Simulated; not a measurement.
# SO2H2, PBE: a self-consistent calculation at fixed positions

Program: an electronic-structure code (development build), plane waves with its own PAW datasets. The system is an isolated atom, molecule or cluster in a periodic box.

## Input

Lengths are in Å, energies in eV and positions fractional. Keys for the starting density, mixing and convergence are left out.

```yaml
crystal:
  lattice:
    - [14.312687, 0.0, 0.0]
    - [0.0, 14.312687, 0.0]
    - [0.0, 0.0, 14.312687]
  atoms:
    - { symbol: S, position: [0.5, 0.5, 0.5] }
    - { symbol: O, position: [0.5, 0.5, 0.618706532] }
    - { symbol: H, position: [0.5, 0.561483913, 0.647352446] }
    - { symbol: O, position: [0.5, 0.5, 0.381293468] }
    - { symbol: H, position: [0.5, 0.561483913, 0.352647554] }
kpoints:
  mp_grid: { grid: [1, 1, 1], shift: [0.0, 0.0, 0.0] }
magnetization:
  spin_polarized: false
scf:
  occupations: { method: fermi_dirac }
  lower_state_search: "off"
hamiltonian:
  pseudopotentials: { kind: paw }
  xc: pbe
basis:
  ecutwfc: 420
```

## Result

- Free energy: -2064.6298 eV per cell, -412.9260 eV per atom (its zero depends on the PAW datasets)
- Energy extrapolated to zero smearing: -2064.5525 eV per cell
- Valence electrons: 20
- k-points at the start of the run: 1
- Spin: not polarised

Electrons near each atom are the smooth valence density's integral over a sphere (radii in Å: S 1.32, O 0.95, H 0.66). The spheres may overlap, only waves up to 11 Å⁻¹ are summed, and the values aren't ionic charges.

| Atom | Electrons |
|---|---|
| S 1 | 5.95 |
| O 2 | 5.83 |
| H 3 | 1.04 |
| O 4 | 5.83 |
| H 5 | 1.04 |

Long-wave Fourier components of the smooth valence density, as its integral over the cell times exp(-iG·r), in electrons:

| h k l | d, Å | Re | Im |
|---|---|---|---|
| 0 0 1 | 14.313 | -15.7 | 0.00 |
| 0 1 0 | 14.313 | -19.4 | 0.50 |
| 1 0 0 | 14.313 | -19.5 | 0.00 |
| 0 1 1 | 10.121 | 15.2 | -0.32 |
| 0 1 -1 | 10.121 | 15.2 | -0.32 |
| 1 0 1 | 10.121 | 15.3 | 0.00 |
| 1 0 -1 | 10.121 | 15.3 | 0.00 |
| 1 1 0 | 10.121 | 19.0 | -0.49 |
| 1 -1 0 | 10.121 | 19.0 | 0.49 |
| 1 1 1 | 8.263 | -14.8 | 0.31 |
| 1 1 -1 | 8.263 | -14.8 | 0.31 |
| 1 -1 1 | 8.263 | -14.8 | -0.31 |
| 1 -1 -1 | 8.263 | -14.8 | -0.31 |
| 0 0 2 | 7.156 | 5.60 | 0.00 |

This state isn't known to be the ground state.
